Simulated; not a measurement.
# Os2LuSi2, r2SCAN: a self-consistent calculation at fixed positions

Program: an electronic-structure code (development build), plane waves with its own PAW datasets. The cell is a slab in vacuum. It was generated, and needn't be a real material.

## Input

Lengths are in Å, energies in eV and positions fractional. Keys for the starting density, mixing and convergence are left out.

```yaml
crystal:
  lattice:
    - [5.474035, 0.0, 0.0]
    - [1.241698, -3.934, 0.0]
    - [0.0, 0.0, 19.9073084]
  atoms:
    - { symbol: Os, position: [0.747489, 0.142898, 0.57302113] }
    - { symbol: Os, position: [0.634469, 0.682205, 0.4749325] }
    - { symbol: Lu, position: [0.065942, 0.97203, 0.42697887] }
    - { symbol: Si, position: [0.400581, 0.324829, 0.50146418] }
    - { symbol: Si, position: [0.009728, 0.545638, 0.54098953] }
kpoints:
  mp_grid: { grid: [4, 5, 1], shift: [0.0, 0.0, 0.0] }
magnetization:
  spin_polarized: false
scf:
  occupations: { method: methfessel_paxton, width: 0.1626 }
  lower_state_search: "off"
hamiltonian:
  pseudopotentials: { kind: paw }
  xc: r2scan
efield:
  axis: 3
  dipole_correction: true
  amplitude: 0.138
basis:
  ecutwfc: 500
```

## Result

- Free energy: -38811.9795 eV per cell, -7762.3959 eV per atom (its zero depends on the PAW datasets)
- Energy extrapolated to zero smearing: -38811.9797 eV per cell
- Valence electrons: 65
- k-points at the start of the run: 11
- Spin: not polarised

Electrons near each atom are the smooth valence density's integral over a sphere (radii in Å: Os 1.40, Lu 1.40, Si 1.40). The spheres may overlap, only waves up to 11 Å⁻¹ are summed, and the values aren't ionic charges.

| Atom | Electrons |
|---|---|
| Os 1 | 14.71 |
| Os 2 | 14.90 |
| Lu 3 | 22.67 |
| Si 4 | 4.01 |
| Si 5 | 3.72 |

Long-wave Fourier components of the smooth valence density, as its integral over the cell times exp(-iG·r), in electrons:

| h k l | d, Å | Re | Im |
|---|---|---|---|
| 0 0 1 | 19.907 | -59.5 | -5.39 |
| 0 0 2 | 9.954 | 44.9 | 9.82 |
| 0 0 3 | 6.636 | -25.2 | -12.6 |
| 1 0 0 | 5.220 | 11.0 | 12.7 |
| 1 0 1 | 5.050 | -16.8 | -18.4 |
| 1 0 -1 | 5.050 | -1.29 | -5.37 |
| 0 0 4 | 4.977 | 5.61 | 13.4 |
| 1 0 2 | 4.623 | 17.0 | 21.2 |
| 1 0 -2 | 4.623 | -9.55 | -1.40 |
| 1 0 3 | 4.103 | -11.6 | -20.3 |
| 1 0 -3 | 4.103 | 18.5 | 5.77 |
| 0 0 5 | 3.982 | 9.83 | -12.3 |
| 0 1 0 | 3.934 | 18.7 | 3.81 |
| 0 1 1 | 3.859 | -9.27 | -9.14 |

This state isn't known to be the ground state.
